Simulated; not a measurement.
# CoF6Sn, r2SCAN: a self-consistent calculation at fixed positions

Program: an electronic-structure code (development build), plane waves with its own PAW datasets. The cell is a known structure type with other elements put in, then strained and with its atoms displaced. It was generated, and needn't be a real material.

## Input

Lengths are in Å, energies in eV and positions fractional. Keys for the starting density, mixing and convergence are left out.

```yaml
crystal:
  lattice:
    - [5.348397, -0.011827, 0.143713]
    - [-2.684441, 4.49743, -0.116293]
    - [-2.550862, 1.457832, 4.391936]
  atoms:
    - { symbol: Co, position: [0.502239, 0.520978, 0.466796] }
    - { symbol: F, position: [0.420007, 0.976066, 0.311146] }
    - { symbol: F, position: [0.018095, 0.178879, 0.26415] }
    - { symbol: F, position: [0.827153, 0.633502, 0.260568] }
    - { symbol: F, position: [0.572865, 0.093238, 0.718707] }
    - { symbol: F, position: [0.927321, 0.826654, 0.732626] }
    - { symbol: F, position: [0.170291, 0.418438, 0.704474] }
    - { symbol: Sn, position: [0.973815, 0.930135, 0.05073] }
kpoints:
  mp_grid: { grid: [4, 4, 4], shift: [0.5, 0.0, 0.0] }
magnetization:
  spin_polarized: false
scf:
  occupations: { method: fermi_dirac }
  lower_state_search: "off"
hamiltonian:
  pseudopotentials: { kind: paw }
  xc: r2scan
basis:
  ecutwfc: 500
```

## Result

- Free energy: -16020.3979 eV per cell, -2002.5497 eV per atom (its zero depends on the PAW datasets)
- Energy extrapolated to zero smearing: -16020.2915 eV per cell
- Valence electrons: 73
- k-points at the start of the run: 32
- Spin: not polarised

Electrons near each atom are the smooth valence density's integral over a sphere (radii in Å: Co 1.39, F 0.96, Sn 1.40). The spheres may overlap, only waves up to 11 Å⁻¹ are summed, and the values aren't ionic charges.

| Atom | Electrons |
|---|---|
| Co 1 | 15.70 |
| F 2 | 6.69 |
| F 3 | 6.74 |
| F 4 | 7.25 |
| F 5 | 6.67 |
| F 6 | 6.77 |
| F 7 | 6.64 |
| Sn 8 | 14.49 |

Long-wave Fourier components of the smooth valence density, as the integral over the cell of the density times exp(-iG·r), in electrons:

| h k l | d, Å | Re | Im |
|---|---|---|---|
| 0 0 1 | 4.473 | -11.4 | -5.90 |
| 1 0 0 | 4.388 | 2.45 | 3.61 |
| 0 1 0 | 4.284 | 2.50 | 4.88 |
| 1 -1 -1 | 4.276 | 2.44 | 2.27 |
| 1 -1 0 | 3.899 | 21.2 | -1.84 |
| 1 0 -1 | 3.721 | 20.5 | 3.81 |
| 0 1 1 | 3.698 | 21.2 | 1.34 |
| 1 0 1 | 2.756 | 21.4 | 1.54 |
| 0 1 -1 | 2.713 | 14.2 | 3.03 |
| 2 -1 -1 | 2.671 | 7.10 | -4.43 |
| 1 -1 -2 | 2.639 | 14.5 | 1.79 |
| 1 -2 -1 | 2.616 | 4.54 | -5.10 |
| 1 1 0 | 2.608 | 3.44 | 5.36 |
| 1 -1 1 | 2.378 | -6.29 | -8.41 |

This state isn't known to be the ground state. Spin polarisation was switched off, and a magnetic state may lie much lower.
